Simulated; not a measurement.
# Nb4Se8Ga, a composed functional: a self-consistent calculation at fixed positions

Program: an electronic-structure code (development build), plane waves with its own PAW datasets. The cell is strained, with displaced atoms. It was generated, and needn't be a real material.

## Input

Lengths are in Å, energies in eV and positions fractional. Keys for the starting density, mixing and convergence are left out.

```yaml
crystal:
  lattice:
    - [-0.021709, 5.122616, 5.155443]
    - [5.109082, -0.015483, 5.149216]
    - [5.098683, 5.10599, -0.005083]
  atoms:
    - { symbol: Nb, position: [0.389394, 0.416372, 0.372436] }
    - { symbol: Nb, position: [0.828314, 0.415245, 0.389318] }
    - { symbol: Nb, position: [0.418891, 0.390488, 0.801431] }
    - { symbol: Nb, position: [0.396286, 0.826964, 0.386745] }
    - { symbol: Se, position: [0.618535, 0.651695, 0.635666] }
    - { symbol: Se, position: [0.077521, 0.622289, 0.652699] }
    - { symbol: Se, position: [0.627162, 0.64624, 0.089768] }
    - { symbol: Se, position: [0.634916, 0.090566, 0.629839] }
    - { symbol: Se, position: [0.137921, 0.152079, 0.120726] }
    - { symbol: Se, position: [0.573996, 0.145102, 0.136097] }
    - { symbol: Se, position: [0.111871, 0.14418, 0.601666] }
    - { symbol: Se, position: [0.146752, 0.602284, 0.10157] }
    - { symbol: Ga, position: [0.996834, 0.994208, 0.984063] }
kpoints:
  mp_grid: { grid: [3, 3, 3], shift: [0.5, 0.0, 0.5] }
magnetization:
  spin_polarized: false
scf:
  occupations: { method: cold, width: 0.0271 }
  lower_state_search: "off"
hamiltonian:
  pseudopotentials: { kind: paw }
  xc: { exchange: { slater: 0.63, pbe: 0.37 }, correlation: lyp }
basis:
  ecutwfc: 420
```

## Result

- Free energy: -64659.5546 eV per cell, -4973.8119 eV per atom (its zero depends on the PAW datasets)
- Energy extrapolated to zero smearing: -64659.5541 eV per cell
- Valence electrons: 193
- k-points at the start of the run: 14
- Spin: not polarised

Electrons near each atom are the smooth valence density's integral over a sphere (radii in Å: Nb 1.40, Se 1.40, Ga 1.40). The spheres may overlap, only waves up to 11 Å⁻¹ are summed, and the values aren't ionic charges.

| Atom | Electrons |
|---|---|
| Nb 1 | 11.45 |
| Nb 2 | 11.46 |
| Nb 3 | 11.60 |
| Nb 4 | 11.50 |
| Se 5 | 15.35 |
| Se 6 | 15.07 |
| Se 7 | 15.27 |
| Se 8 | 15.13 |
| Se 9 | 15.13 |
| Se 10 | 15.24 |
| Se 11 | 15.24 |
| Se 12 | 15.25 |
| Ga 13 | 12.23 |

Long-wave Fourier components of the smooth valence density, as its integral over the cell times exp(-iG·r), in electrons:

| h k l | d, Å | Re | Im |
|---|---|---|---|
| 1 0 0 | 5.941 | -10.9 | -10.0 |
| 0 1 0 | 5.932 | -11.2 | -8.08 |
| 0 0 1 | 5.916 | -4.60 | -5.57 |
| 1 1 1 | 5.908 | -8.51 | 14.5 |
| 1 1 0 | 5.155 | 3.65 | -1.00 |
| 1 0 1 | 5.122 | 4.55 | 0.32 |
| 0 1 1 | 5.115 | 4.81 | 1.54 |
| 1 0 -1 | 3.635 | 14.4 | -10.1 |
| 2 1 1 | 3.634 | 13.2 | 0.38 |
| 0 1 -1 | 3.633 | 12.2 | -0.30 |
| 1 -1 0 | 3.631 | 13.5 | 4.53 |
| 1 2 1 | 3.627 | 14.0 | 3.22 |
| 1 1 2 | 3.608 | 11.9 | 3.71 |
| 2 1 0 | 3.108 | 14.3 | -12.1 |

This state isn't known to be the ground state.
